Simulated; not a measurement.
# CoNbO3, LDA with on-site exact exchange: a self-consistent calculation at fixed positions

Program: an electronic-structure code (development build), plane waves with its own PAW datasets. The cell is a known structure type with other elements put in, at an estimated volume. It was generated, and needn't be a real material.

## Input

Lengths are in Å, energies in eV and positions fractional. Keys for the starting density, mixing and convergence are left out.

```yaml
crystal:
  lattice:
    - [3.50239266, 0.0, 0.0]
    - [0.0, 3.50239266, 0.0]
    - [0.0, 0.0, 3.50239266]
  atoms:
    - { symbol: Co, position: [0.0, 0.0, 0.0] }
    - { symbol: Nb, position: [0.5, 0.5, 0.5] }
    - { symbol: O, position: [0.0, 0.5, 0.5] }
    - { symbol: O, position: [0.5, 0.0, 0.5] }
    - { symbol: O, position: [0.5, 0.5, 0.0] }
kpoints:
  mp_grid: { grid: [5, 5, 5], shift: [0.5, 0.5, 0.5] }
magnetization:
  spin_polarized: true
scf:
  occupations: { method: fermi_dirac }
hamiltonian:
  pseudopotentials: { kind: paw }
  xc: lda
  hubbard:
    projectors: all-electron-ortho-atomic
    sites:
      - { species: Co, l: d, exx: { coeff: 0.14 } }
      - { species: Nb, l: d, exx: { coeff: 0.27 } }
basis:
  ecutwfc: 420
```

## Result

- Free energy: -11158.1445 eV per cell, -2231.6289 eV per atom (its zero depends on the PAW datasets)
- Energy extrapolated to zero smearing: -11158.1368 eV per cell
- Valence electrons: 48
- k-points at the start of the run: 63 (the crystal's symmetry wasn't imposed)
- Spin: collinear
- Total spin moment of the cell: about 2.0 μB

Electrons near each atom are the smooth valence density's integral over a sphere (radii in Å: Co 1.39, Nb 1.40, O 0.95). The spheres may overlap, only waves up to 11 Å⁻¹ are summed, and the values aren't ionic charges. The spin moments are the program's own, from other spheres that don't overlap.

| Atom | Electrons | Spin moment, μB |
|---|---|---|
| Co 1 | 16.19 | 1.89 |
| Nb 2 | 15.12 | -0.01 |
| O 3 | 6.15 | 0.02 |
| O 4 | 6.15 | 0.02 |
| O 5 | 6.15 | 0.02 |

Long-wave Fourier components of the smooth valence density, as its integral over the cell times exp(-iG·r), in electrons:

| h k l | d, Å | Re | Im |
|---|---|---|---|
| 0 0 1 | 3.502 | 0.81 | 0.00 |
| 0 1 0 | 3.502 | 0.81 | 0.00 |
| 1 0 0 | 3.502 | 0.81 | 0.00 |
| 0 1 1 | 2.477 | 12.8 | 0.00 |
| 0 1 -1 | 2.477 | 12.8 | 0.00 |
| 1 0 1 | 2.477 | 12.8 | 0.00 |
| 1 0 -1 | 2.477 | 12.8 | 0.00 |
| 1 1 0 | 2.477 | 12.8 | 0.00 |
| 1 -1 0 | 2.477 | 12.8 | 0.00 |
| 1 1 1 | 2.022 | 15.4 | 0.00 |
| 1 1 -1 | 2.022 | 15.4 | 0.00 |
| 1 -1 1 | 2.022 | 15.4 | 0.00 |
| 1 -1 -1 | 2.022 | 15.4 | 0.00 |
| 0 0 2 | 1.751 | 19.3 | 0.00 |

This state isn't known to be the ground state.
